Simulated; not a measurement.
# CrF6K2Na, a composed functional +U: a self-consistent calculation at fixed positions

Program: an electronic-structure code (development build), plane waves with its own PAW datasets. The cell is strained, with displaced atoms. It was generated, and needn't be a real material.

## Input

Lengths are in Å, energies in eV and positions fractional. Keys for the starting density, mixing and convergence are left out.

```yaml
crystal:
  lattice:
    - [-0.087417, 4.007052, 4.074121]
    - [3.938508, -0.060567, 4.047271]
    - [3.985382, 4.027075, -0.10744]
  atoms:
    - { symbol: Cr, position: [0.980517, 0.996989, 0.007938] }
    - { symbol: F, position: [0.76194, 0.23125, 0.244961] }
    - { symbol: F, position: [0.208815, 0.768133, 0.24515] }
    - { symbol: F, position: [0.225334, 0.772676, 0.754203] }
    - { symbol: F, position: [0.74702, 0.213957, 0.780248] }
    - { symbol: F, position: [0.25777, 0.278349, 0.710445] }
    - { symbol: F, position: [0.817238, 0.783882, 0.228428] }
    - { symbol: K, position: [0.260202, 0.254464, 0.21424] }
    - { symbol: K, position: [0.820029, 0.71987, 0.748799] }
    - { symbol: Na, position: [0.470528, 0.498412, 0.480181] }
kpoints:
  mp_grid: { grid: [4, 4, 4], shift: [0.0, 0.5, 0.0] }
magnetization:
  spin_polarized: false
scf:
  occupations: { method: fermi_dirac }
  lower_state_search: "off"
hamiltonian:
  pseudopotentials: { kind: paw }
  xc: { exchange: { rpw86: 0.61, b88: 0.39 }, correlation: pbesol }
  hubbard:
    projectors: all-electron-ortho-atomic
    sites: [{ species: Cr, l: d, u: 6.05, j: 0.43 }]
basis:
  ecutwfc: 420
```

## Result

- Free energy: -12890.6660 eV per cell, -1289.0666 eV per atom (its zero depends on the PAW datasets)
- Energy extrapolated to zero smearing: -12890.5973 eV per cell
- Valence electrons: 83
- k-points at the start of the run: 32
- Spin: not polarised

Electrons near each atom are the smooth valence density's integral over a sphere (radii in Å: Cr 1.40, F 0.96, K 1.40, Na 1.40). The spheres may overlap, only waves up to 11 Å⁻¹ are summed, and the values aren't ionic charges.

| Atom | Electrons |
|---|---|
| Cr 1 | 15.48 |
| F 2 | 6.77 |
| F 3 | 6.78 |
| F 4 | 6.75 |
| F 5 | 6.75 |
| F 6 | 6.75 |
| F 7 | 6.92 |
| K 8 | 7.85 |
| K 9 | 7.89 |
| Na 10 | 9.32 |

Eigenvalues of the Hubbard occupation matrices (for one spin):

- Cr 1 3d: 0.13 0.18 0.23 0.60 0.99

Long-wave Fourier components of the smooth valence density, as its integral over the cell times exp(-iG·r), in electrons:

| h k l | d, Å | Re | Im |
|---|---|---|---|
| 0 0 1 | 4.748 | 6.25 | -1.44 |
| 1 0 0 | 4.719 | 11.5 | -1.10 |
| 0 1 0 | 4.676 | 6.23 | -0.05 |
| 1 1 1 | 4.584 | 5.93 | -2.07 |
| 1 1 0 | 4.112 | 19.2 | 13.0 |
| 1 0 1 | 4.047 | 18.2 | 3.98 |
| 0 1 1 | 4.004 | 18.1 | -1.99 |
| 1 0 -1 | 2.917 | 14.8 | 4.91 |
| 0 1 -1 | 2.913 | 15.7 | 2.10 |
| 1 -1 0 | 2.861 | 13.9 | -2.77 |
| 2 1 1 | 2.856 | 14.7 | 4.87 |
| 1 1 2 | 2.831 | 12.8 | 2.56 |
| 1 2 1 | 2.822 | 15.0 | 9.30 |
| 1 1 -1 | 2.505 | 2.27 | 2.60 |

A later search on this cell and these settings reached a lower state, so the state above isn't the ground state.
